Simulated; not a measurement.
# Cs2Y2Zn2F6, PBE: a self-consistent calculation at fixed positions

Program: an electronic-structure code (development build), plane waves with its own PAW datasets. The cell is a known structure type with other elements put in, at an estimated volume. It was generated, and needn't be a real material.

## Input

Lengths are in Å, energies in eV and positions fractional. Keys for the starting density, mixing and convergence are left out.

```yaml
crystal:
  lattice:
    - [3.779507, 0.0, 0.0]
    - [1.889753, -7.052802, 0.0]
    - [0.0, 0.0, -9.865541]
  atoms:
    - { symbol: Cs, position: [0.74239, 0.51522, 0.75] }
    - { symbol: Cs, position: [0.25761, 0.48478, 0.25] }
    - { symbol: "Y", position: [0.0, 0.0, 0.0] }
    - { symbol: "Y", position: [0.0, 0.0, 0.5] }
    - { symbol: Zn, position: [0.45766, 0.08468, 0.75] }
    - { symbol: Zn, position: [0.54234, 0.91532, 0.25] }
    - { symbol: F, position: [0.37962, 0.24076, 0.95493] }
    - { symbol: F, position: [0.62038, 0.75924, 0.45493] }
    - { symbol: F, position: [0.62038, 0.75924, 0.04507] }
    - { symbol: F, position: [0.37962, 0.24076, 0.54507] }
    - { symbol: F, position: [0.05921, 0.88158, 0.75] }
    - { symbol: F, position: [0.94079, 0.11842, 0.25] }
kpoints:
  mp_grid: { grid: [5, 3, 2], shift: [0.0, 0.5, 0.5] }
magnetization:
  spin_polarized: false
scf:
  occupations: { method: fermi_dirac }
  lower_state_search: "off"
hamiltonian:
  pseudopotentials: { kind: paw }
  xc: pbe
basis:
  ecutwfc: 420
```

## Result

- Free energy: -30534.9708 eV per cell, -2544.5809 eV per atom (its zero depends on the PAW datasets)
- Energy extrapolated to zero smearing: -30534.8674 eV per cell
- Valence electrons: 106
- k-points at the start of the run: 8
- Spin: not polarised

Electrons near each atom are the smooth valence density's integral over a sphere (radii in Å: Cs 1.40, Y 1.40, Zn 1.40, F 0.96). The spheres may overlap, only waves up to 11 Å⁻¹ are summed, and the values aren't ionic charges.

| Atom | Electrons |
|---|---|
| Cs 1 | 6.69 |
| Cs 2 | 6.69 |
| Y 3 | 8.73 |
| Y 4 | 8.73 |
| Zn 5 | 11.15 |
| Zn 6 | 11.15 |
| F 7 | 6.66 |
| F 8 | 6.66 |
| F 9 | 6.66 |
| F 10 | 6.66 |
| F 11 | 6.66 |
| F 12 | 6.66 |

Long-wave Fourier components of the smooth valence density, as its integral over the cell times exp(-iG·r), in electrons:

| h k l | d, Å | Re | Im |
|---|---|---|---|
| 0 1 0 | 7.053 | 35.1 | 0.00 |
| 0 1 1 | 5.737 | 8.17 | 0.00 |
| 0 1 -1 | 5.737 | -8.17 | 0.00 |
| 0 0 2 | 4.933 | -7.69 | 0.00 |
| 0 1 2 | 4.042 | -1.53 | 0.00 |
| 0 1 -2 | 4.042 | -1.53 | 0.00 |
| 1 0 0 | 3.651 | -12.2 | 0.00 |
| 1 1 0 | 3.651 | -12.2 | 0.00 |
| 0 2 0 | 3.526 | 6.47 | 0.00 |
| 1 0 1 | 3.424 | 5.82 | 0.00 |
| 1 0 -1 | 3.424 | -5.82 | 0.00 |
| 1 1 1 | 3.424 | -5.82 | 0.00 |
| 1 1 -1 | 3.424 | 5.82 | 0.00 |
| 0 2 1 | 3.321 | 6.27 | 0.00 |

This state isn't known to be the ground state.
